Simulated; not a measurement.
# Fe6Hg4Si6, a composed functional: a self-consistent calculation at fixed positions

Program: an electronic-structure code (development build), plane waves with its own PAW datasets. The cell is a known structure type with other elements put in, at an estimated volume. It was generated, and needn't be a real material.

## Input

Lengths are in Å, energies in eV and positions fractional. Keys for the starting density, mixing and convergence are left out.

```yaml
crystal:
  lattice:
    - [4.921362, 0.0, 0.0]
    - [-1.304354, 6.565234, 0.0]
    - [-2.176818, -2.027999, 7.355686]
  atoms:
    - { symbol: Fe, position: [0.0379, 0.29782, 0.41027] }
    - { symbol: Fe, position: [0.9621, 0.70218, 0.58973] }
    - { symbol: Fe, position: [0.13449, 0.31956, 0.05623] }
    - { symbol: Fe, position: [0.86551, 0.68044, 0.94377] }
    - { symbol: Fe, position: [0.36147, 0.02378, 0.22702] }
    - { symbol: Fe, position: [0.63853, 0.97622, 0.77298] }
    - { symbol: Hg, position: [0.0633, 0.6522, 0.2757] }
    - { symbol: Hg, position: [0.9367, 0.3478, 0.7243] }
    - { symbol: Hg, position: [0.4058, 0.6734, 0.0383] }
    - { symbol: Hg, position: [0.5942, 0.3266, 0.9617] }
    - { symbol: Si, position: [0.2808, 0.0509, 0.5372] }
    - { symbol: Si, position: [0.7192, 0.9491, 0.4628] }
    - { symbol: Si, position: [0.5428, 0.4147, 0.3476] }
    - { symbol: Si, position: [0.4572, 0.5853, 0.6524] }
    - { symbol: Si, position: [0.8222, 0.0191, 0.1174] }
    - { symbol: Si, position: [0.1778, 0.9809, 0.8826] }
kpoints:
  mp_grid: { grid: [4, 3, 3], shift: [0.5, 0.0, 0.5] }
magnetization:
  spin_polarized: false
scf:
  occupations: { method: fermi_dirac, width: 0.087 }
  lower_state_search: "off"
hamiltonian:
  pseudopotentials: { kind: paw }
  xc: { exchange: rpbe, correlation: pbe }
basis:
  ecutwfc: 420
```

## Result

- Free energy: -86053.0216 eV per cell, -5378.3139 eV per atom (its zero depends on the PAW datasets)
- Energy extrapolated to zero smearing: -86052.8599 eV per cell
- Valence electrons: 200
- k-points at the start of the run: 18
- Spin: not polarised

Electrons near each atom are the smooth valence density's integral over a sphere (radii in Å: Fe 1.40, Hg 1.40, Si 1.40). The spheres may overlap, only waves up to 11 Å⁻¹ are summed, and the values aren't ionic charges.

| Atom | Electrons |
|---|---|
| Fe 1 | 15.74 |
| Fe 2 | 15.74 |
| Fe 3 | 16.01 |
| Fe 4 | 16.01 |
| Fe 5 | 15.86 |
| Fe 6 | 15.86 |
| Hg 7 | 18.79 |
| Hg 8 | 18.79 |
| Hg 9 | 18.96 |
| Hg 10 | 18.96 |
| Si 11 | 3.36 |
| Si 12 | 3.36 |
| Si 13 | 3.27 |
| Si 14 | 3.27 |
| Si 15 | 3.46 |
| Si 16 | 3.46 |

Long-wave Fourier components of the smooth valence density, as its integral over the cell times exp(-iG·r), in electrons:

| h k l | d, Å | Re | Im |
|---|---|---|---|
| 0 0 1 | 7.356 | 31.6 | 0.00 |
| 0 1 0 | 6.329 | -22.5 | 0.00 |
| 0 1 -1 | 5.588 | -15.4 | 0.00 |
| 1 0 -1 | 4.608 | 9.39 | 0.00 |
| 1 0 0 | 4.564 | 26.9 | 0.00 |
| 1 -1 0 | 4.277 | -30.1 | 0.00 |
| 0 1 1 | 4.269 | -6.15 | 0.00 |
| 1 -1 -1 | 3.916 | 16.3 | 0.00 |
| 0 0 2 | 3.678 | 6.27 | 0.00 |
| 0 1 -2 | 3.626 | -38.2 | 0.00 |
| 1 1 -1 | 3.559 | 14.9 | 0.00 |
| 1 -1 1 | 3.511 | 1.73 | 0.00 |
| 1 0 -2 | 3.467 | 9.28 | 0.00 |
| 1 0 1 | 3.413 | -69.5 | 0.00 |

This state isn't known to be the ground state.
